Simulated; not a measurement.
# AuMg, a composed functional: a self-consistent calculation at fixed positions

Program: an electronic-structure code (development build), plane waves with its own PAW datasets. The cell matches entry 9008804 of the Crystallography Open Database, at 1.003 times its volume per atom.

## Input

Lengths are in Å, energies in eV and positions fractional. Keys for the starting density, mixing and convergence are left out.

```yaml
crystal:
  lattice:
    - [3.26190863, 0.0, 0.0]
    - [0.0, 3.26190863, 0.0]
    - [0.0, 0.0, 3.26190863]
  atoms:
    - { symbol: Au, position: [0.0, 0.0, 0.0] }
    - { symbol: Mg, position: [0.5, 0.5, 0.5] }
kpoints:
  mp_grid: { grid: [6, 6, 6], shift: [0.5, 0.5, 0.5] }
magnetization:
  spin_polarized: false
scf:
  occupations: { method: fermi_dirac }
  lower_state_search: "off"
hamiltonian:
  pseudopotentials: { kind: paw }
  xc: { exchange: { b88: 0.11, pbe: 0.89 }, correlation: lyp }
basis:
  ecutwfc: 420
```

## Result

- Free energy: -15065.5127 eV per cell, -7532.7563 eV per atom (its zero depends on the PAW datasets)
- Energy extrapolated to zero smearing: -15065.5031 eV per cell
- Valence electrons: 29
- k-points at the start of the run: 10
- Spin: not polarised

Electrons near each atom are the smooth valence density's integral over a sphere (radii in Å: Au 1.40, Mg 1.40). The spheres may overlap, only waves up to 11 Å⁻¹ are summed, and the values aren't ionic charges.

| Atom | Electrons |
|---|---|
| Au 1 | 17.94 |
| Mg 2 | 9.09 |

Long-wave Fourier components of the smooth valence density, as its integral over the cell times exp(-iG·r), in electrons:

| h k l | d, Å | Re | Im |
|---|---|---|---|
| 0 0 1 | 3.262 | 5.21 | 0.00 |
| 0 1 0 | 3.262 | 5.21 | 0.00 |
| 1 0 0 | 3.262 | 5.21 | 0.00 |
| 0 1 1 | 2.307 | 14.9 | 0.00 |
| 0 1 -1 | 2.307 | 14.9 | 0.00 |
| 1 0 1 | 2.307 | 14.9 | 0.00 |
| 1 0 -1 | 2.307 | 14.9 | 0.00 |
| 1 1 0 | 2.307 | 14.9 | 0.00 |
| 1 -1 0 | 2.307 | 14.9 | 0.00 |
| 1 1 1 | 1.883 | 0.75 | 0.00 |
| 1 1 -1 | 1.883 | 0.75 | 0.00 |
| 1 -1 1 | 1.883 | 0.75 | 0.00 |
| 1 -1 -1 | 1.883 | 0.75 | 0.00 |
| 0 0 2 | 1.631 | 9.61 | 0.00 |

This state isn't known to be the ground state.
